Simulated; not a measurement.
# O4Tm2H2, r2SCAN: a self-consistent calculation at fixed positions

Program: an electronic-structure code (development build), plane waves with its own PAW datasets. The cell is a known structure type with other elements put in, at an estimated volume. It was generated, and needn't be a real material.

## Input

Lengths are in Å, energies in eV and positions fractional. Keys for the starting density, mixing and convergence are left out.

```yaml
crystal:
  lattice:
    - [5.90875887, 0.0, 0.0]
    - [0.0, 3.6036381, 0.0]
    - [-1.42061906, 0.0, 4.05664023]
  atoms:
    - { symbol: O, position: [0.571, 0.75, 0.755], spin: 0.0 }
    - { symbol: O, position: [0.429, 0.25, 0.245], spin: 0.0 }
    - { symbol: Tm, position: [0.1918, 0.75, 0.331], spin: 2.0 }
    - { symbol: Tm, position: [0.8082, 0.25, 0.669], spin: -2.0 }
    - { symbol: O, position: [0.058, 0.75, 0.771], spin: 0.0 }
    - { symbol: O, position: [0.942, 0.25, 0.229], spin: 0.0 }
    - { symbol: H, position: [0.582, 0.75, 0.988], spin: 0.0 }
    - { symbol: H, position: [0.418, 0.25, 0.012], spin: 0.0 }
kpoints:
  mp_grid: { grid: [3, 5, 5], shift: [0.0, 0.5, 0.5] }
magnetization:
  spin_polarized: true
scf:
  occupations: { method: cold, width: 0.0446 }
hamiltonian:
  pseudopotentials: { kind: paw }
  xc: r2scan
basis:
  ecutwfc: 500
```

## Result

- Free energy: -28163.4752 eV per cell, -3520.4344 eV per atom (its zero depends on the PAW datasets)
- Energy extrapolated to zero smearing: -28163.4752 eV per cell
- Valence electrons: 72
- k-points at the start of the run: 38 (the crystal's symmetry wasn't imposed)
- Spin: collinear
- Total spin moment of the cell: about 0.0 μB

Electrons near each atom are the smooth valence density's integral over a sphere (radii in Å: O 0.95, Tm 1.40, H 0.66). The spheres may overlap, only waves up to 11 Å⁻¹ are summed, and the values aren't ionic charges. The spin moments are the program's own, from other spheres that don't overlap.

| Atom | Electrons | Spin moment, μB |
|---|---|---|
| O 1 | 5.88 | 0.00 |
| O 2 | 5.88 | 0.00 |
| Tm 3 | 20.84 | 1.95 |
| Tm 4 | 20.84 | -1.95 |
| O 5 | 5.76 | 0.00 |
| O 6 | 5.76 | 0.00 |
| H 7 | 1.02 | 0.00 |
| H 8 | 1.02 | 0.00 |

Long-wave Fourier components of the smooth valence density, as its integral over the cell times exp(-iG·r), in electrons:

| h k l | d, Å | Re | Im |
|---|---|---|---|
| 1 0 0 | 5.577 | 13.4 | 0.00 |
| 0 0 1 | 4.057 | -14.5 | 0.00 |
| 1 0 -1 | 3.962 | 23.6 | 0.00 |
| 1 1 0 | 3.027 | 28.2 | 0.00 |
| 1 -1 0 | 3.027 | -28.2 | 0.00 |
| 1 0 1 | 2.861 | -30.9 | 0.00 |
| 2 0 0 | 2.788 | -9.81 | 0.00 |
| 2 0 -1 | 2.764 | 17.0 | 0.00 |
| 0 1 1 | 2.694 | 8.44 | 0.01 |
| 0 1 -1 | 2.694 | -8.44 | -0.01 |
| 1 1 -1 | 2.666 | -22.4 | -0.01 |
| 1 -1 -1 | 2.666 | 22.4 | -0.01 |
| 1 1 1 | 2.241 | -3.95 | 0.01 |
| 1 -1 1 | 2.241 | 3.95 | 0.01 |

This state isn't known to be the ground state. An open f shell has many self-consistent states, and a run often ends in a higher one.
